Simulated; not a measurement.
# K2Co, a composed functional: a self-consistent calculation at fixed positions

Program: an electronic-structure code (development build), plane waves with its own PAW datasets. The cell is a known structure type with other elements put in, at an estimated volume. It was generated, and needn't be a real material.

## Input

Lengths are in Å, energies in eV and positions fractional. Keys for the starting density, mixing and convergence are left out.

```yaml
crystal:
  lattice:
    - [0.0, 3.21370453, 3.21370453]
    - [3.21370453, 0.0, 3.21370453]
    - [3.21370453, 3.21370453, 0.0]
  atoms:
    - { symbol: K, position: [0.25, 0.25, 0.25] }
    - { symbol: K, position: [0.75, 0.75, 0.75] }
    - { symbol: Co, position: [0.0, 0.0, 0.0] }
kpoints:
  mp_grid: { grid: [5, 5, 5], shift: [0.0, 0.0, 0.0] }
magnetization:
  spin_polarized: false
scf:
  occupations: { method: tetrahedron }
  lower_state_search: "off"
hamiltonian:
  pseudopotentials: { kind: paw }
  xc: { exchange: { pbe: 0.82, rpbe: 0.18 }, correlation: lda }
basis:
  ecutwfc: 420
```

## Result

- Free energy: -8268.9133 eV per cell, -2756.3044 eV per atom (its zero depends on the PAW datasets)
- Valence electrons: 35
- k-points at the start of the run: 10
- Spin: not polarised

Electrons near each atom are the smooth valence density's integral over a sphere (radii in Å: K 1.40, Co 1.39). The spheres may overlap, only waves up to 11 Å⁻¹ are summed, and the values aren't ionic charges.

| Atom | Electrons |
|---|---|
| K 1 | 8.10 |
| K 2 | 8.10 |
| Co 3 | 16.55 |

Long-wave Fourier components of the smooth valence density, as its integral over the cell times exp(-iG·r), in electrons:

| h k l | d, Å | Re | Im |
|---|---|---|---|
| 0 0 1 | 3.711 | 14.1 | 0.00 |
| 0 1 0 | 3.711 | 14.1 | 0.00 |
| 1 0 0 | 3.711 | 14.1 | 0.00 |
| 1 1 1 | 3.711 | 14.1 | 0.00 |
| 0 1 1 | 3.214 | 2.47 | 0.00 |
| 1 0 1 | 3.214 | 2.47 | 0.00 |
| 1 1 0 | 3.214 | 2.47 | 0.00 |
| 0 1 -1 | 2.272 | 18.0 | 0.00 |
| 1 0 -1 | 2.272 | 18.0 | 0.00 |
| 1 1 2 | 2.272 | 18.0 | 0.00 |
| 1 2 1 | 2.272 | 18.0 | 0.00 |
| 1 -1 0 | 2.272 | 18.0 | 0.00 |
| 2 1 1 | 2.272 | 18.0 | 0.00 |
| 0 1 2 | 1.938 | 9.39 | 0.00 |

This state isn't known to be the ground state.
